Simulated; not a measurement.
# Ge2O8Cd2Li4, r2SCAN: a self-consistent calculation at fixed positions

Program: an electronic-structure code (development build), plane waves with its own PAW datasets. The cell is a slab in vacuum. It was generated, and needn't be a real material.

## Input

Lengths are in Å, energies in eV and positions fractional. Keys for the starting density, mixing and convergence are left out.

```yaml
crystal:
  lattice:
    - [13.876098, 0.0, 0.0]
    - [-0.575495, 5.364666, 0.0]
    - [0.0, 0.0, 9.687799]
  atoms:
    - { symbol: Ge, position: [0.855425, 0.181693, 0.081649] }
    - { symbol: Ge, position: [0.131997, 0.818314, 0.192527] }
    - { symbol: O, position: [0.339361, 0.19808, 0.023553] }
    - { symbol: O, position: [0.61724, 0.808206, 0.141806] }
    - { symbol: O, position: [0.749399, 0.336311, 0.078541] }
    - { symbol: O, position: [0.213863, 0.660493, 0.09634] }
    - { symbol: O, position: [0.495785, 0.341803, 0.213518] }
    - { symbol: O, position: [0.028324, 0.655239, 0.192503] }
    - { symbol: Cd, position: [0.637347, 0.184183, 0.195604] }
    - { symbol: Cd, position: [0.348837, 0.821696, 0.077299] }
    - { symbol: Li, position: [0.248336, 0.33518, 0.140846] }
    - { symbol: Li, position: [0.740442, 0.67687, 0.147315] }
    - { symbol: Li, position: [0.460409, 0.341069, 0.024521] }
    - { symbol: Li, position: [0.966922, 0.672137, 0.024364] }
    - { symbol: O, position: [0.128397, 0.166587, 0.167214] }
    - { symbol: O, position: [0.849293, 0.843483, 0.052499] }
kpoints:
  mp_grid: { grid: [2, 4, 1], shift: [0.0, 0.5, 0.0] }
magnetization:
  spin_polarized: false
scf:
  occupations: { method: fermi_dirac }
  lower_state_search: "off"
hamiltonian:
  pseudopotentials: { kind: paw }
  xc: r2scan
basis:
  ecutwfc: 500
```

## Result

- Free energy: -30502.5014 eV per cell, -1906.4063 eV per atom (its zero depends on the PAW datasets)
- Energy extrapolated to zero smearing: -30502.3803 eV per cell
- Valence electrons: 128
- k-points at the start of the run: 4
- Spin: not polarised

Electrons near each atom are the smooth valence density's integral over a sphere (radii in Å: Ge 1.40, O 0.95, Cd 1.40, Li 1.40). The spheres may overlap, only waves up to 11 Å⁻¹ are summed, and the values aren't ionic charges.

| Atom | Electrons |
|---|---|
| Ge 1 | 13.43 |
| Ge 2 | 14.51 |
| O 3 | 5.57 |
| O 4 | 5.45 |
| O 5 | 5.72 |
| O 6 | 5.76 |
| O 7 | 5.39 |
| O 8 | 5.80 |
| Cd 9 | 18.84 |
| Cd 10 | 18.76 |
| Li 11 | 3.74 |
| Li 12 | 3.43 |
| Li 13 | 3.51 |
| Li 14 | 3.07 |
| O 15 | 5.52 |
| O 16 | 5.62 |

Long-wave Fourier components of the smooth valence density, as its integral over the cell times exp(-iG·r), in electrons:

| h k l | d, Å | Re | Im |
|---|---|---|---|
| 1 0 0 | 13.797 | -5.31 | -2.06 |
| 0 0 1 | 9.688 | 80.0 | -81.1 |
| 1 0 1 | 7.928 | -1.40 | -0.06 |
| 1 0 -1 | 7.928 | -3.37 | -6.42 |
| 2 0 0 | 6.899 | -17.0 | -4.43 |
| 2 0 1 | 5.619 | -41.7 | 23.6 |
| 2 0 -1 | 5.619 | 5.94 | 11.8 |
| 0 1 0 | 5.365 | 17.4 | -0.83 |
| 1 -1 0 | 5.191 | -31.6 | -13.6 |
| 0 0 2 | 4.844 | -1.32 | -79.2 |
| 1 1 0 | 4.829 | 27.7 | 14.5 |
| 0 1 1 | 4.693 | 9.72 | -7.75 |
| 0 1 -1 | 4.693 | 13.5 | 13.5 |
| 3 0 0 | 4.599 | 6.12 | -1.08 |

This state isn't known to be the ground state.
